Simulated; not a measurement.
# Au2I6Cs2, a composed functional: a self-consistent calculation at fixed positions

Program: an electronic-structure code (development build), plane waves with its own PAW datasets. The cell is a slab in vacuum. It was generated, and needn't be a real material.

## Input

Lengths are in Å, energies in eV and positions fractional. Keys for the starting density, mixing and convergence are left out.

```yaml
crystal:
  lattice:
    - [8.400621, 0.0, 0.0]
    - [0.2401, -8.729043, 0.0]
    - [0.0, 0.0, 20.69005395]
  atoms:
    - { symbol: Au, position: [0.118929, 0.907008, 0.41655038] }
    - { symbol: Au, position: [0.612943, 0.395544, 0.41478535] }
    - { symbol: I, position: [0.345583, 0.678253, 0.41252607] }
    - { symbol: I, position: [0.333296, 0.118763, 0.41363526] }
    - { symbol: I, position: [0.863319, 0.133349, 0.41483833] }
    - { symbol: I, position: [0.887359, 0.672963, 0.41082542] }
    - { symbol: I, position: [0.128698, 0.898913, 0.58917459] }
    - { symbol: I, position: [0.623503, 0.389069, 0.54254932] }
    - { symbol: Cs, position: [0.125408, 0.401879, 0.56607219] }
    - { symbol: Cs, position: [0.629029, 0.902466, 0.55971283] }
kpoints:
  mp_grid: { grid: [2, 2, 1], shift: [0.0, 0.5, 0.0] }
magnetization:
  spin_polarized: false
scf:
  occupations: { method: cold, width: 0.0995 }
  lower_state_search: "off"
hamiltonian:
  pseudopotentials: { kind: paw }
  xc:
    exchange: { pbe: { weight: 1.0, kappa: 1.043, mu: 0.2721 } }
    correlation: { pbe: { weight: 1.0, beta: 0.0682 } }
efield:
  axis: 3
  dipole_correction: true
basis:
  ecutwfc: 420
```

## Result

- Free energy: -83331.3649 eV per cell, -8333.1365 eV per atom (its zero depends on the PAW datasets)
- Energy extrapolated to zero smearing: -83331.3732 eV per cell
- Valence electrons: 158
- k-points at the start of the run: 2
- Spin: not polarised

Electrons near each atom are the smooth valence density's integral over a sphere (radii in Å: Au 1.40, I 1.40, Cs 1.40). The spheres may overlap, only waves up to 11 Å⁻¹ are summed, and the values aren't ionic charges.

| Atom | Electrons |
|---|---|
| Au 1 | 17.71 |
| Au 2 | 17.60 |
| I 3 | 15.04 |
| I 4 | 15.08 |
| I 5 | 15.03 |
| I 6 | 15.02 |
| I 7 | 15.08 |
| I 8 | 15.08 |
| Cs 9 | 6.67 |
| Cs 10 | 6.67 |

Long-wave Fourier components of the smooth valence density, as the integral over the cell of the density times exp(-iG·r), in electrons:

| h k l | d, Å | Re | Im |
|---|---|---|---|
| 0 0 1 | 20.690 | -136 | -34.0 |
| 0 0 2 | 10.345 | 79.7 | 54.9 |
| 0 1 0 | 8.729 | 9.62 | 4.16 |
| 1 0 0 | 8.397 | 5.04 | -5.43 |
| 0 1 1 | 8.043 | -6.49 | -2.81 |
| 0 1 -1 | 8.043 | -7.45 | -1.56 |
| 1 0 1 | 7.781 | -1.92 | 3.82 |
| 1 0 -1 | 7.781 | -3.83 | 2.67 |
| 0 0 3 | 6.897 | -9.39 | -55.7 |
| 0 1 2 | 6.671 | -1.03 | -0.71 |
| 0 1 -2 | 6.671 | 1.46 | -4.74 |
| 1 0 2 | 6.520 | -3.30 | 2.10 |
| 1 0 -2 | 6.520 | -1.85 | 2.42 |
| 1 1 0 | 6.137 | 51.2 | -5.76 |

This state isn't known to be the ground state.
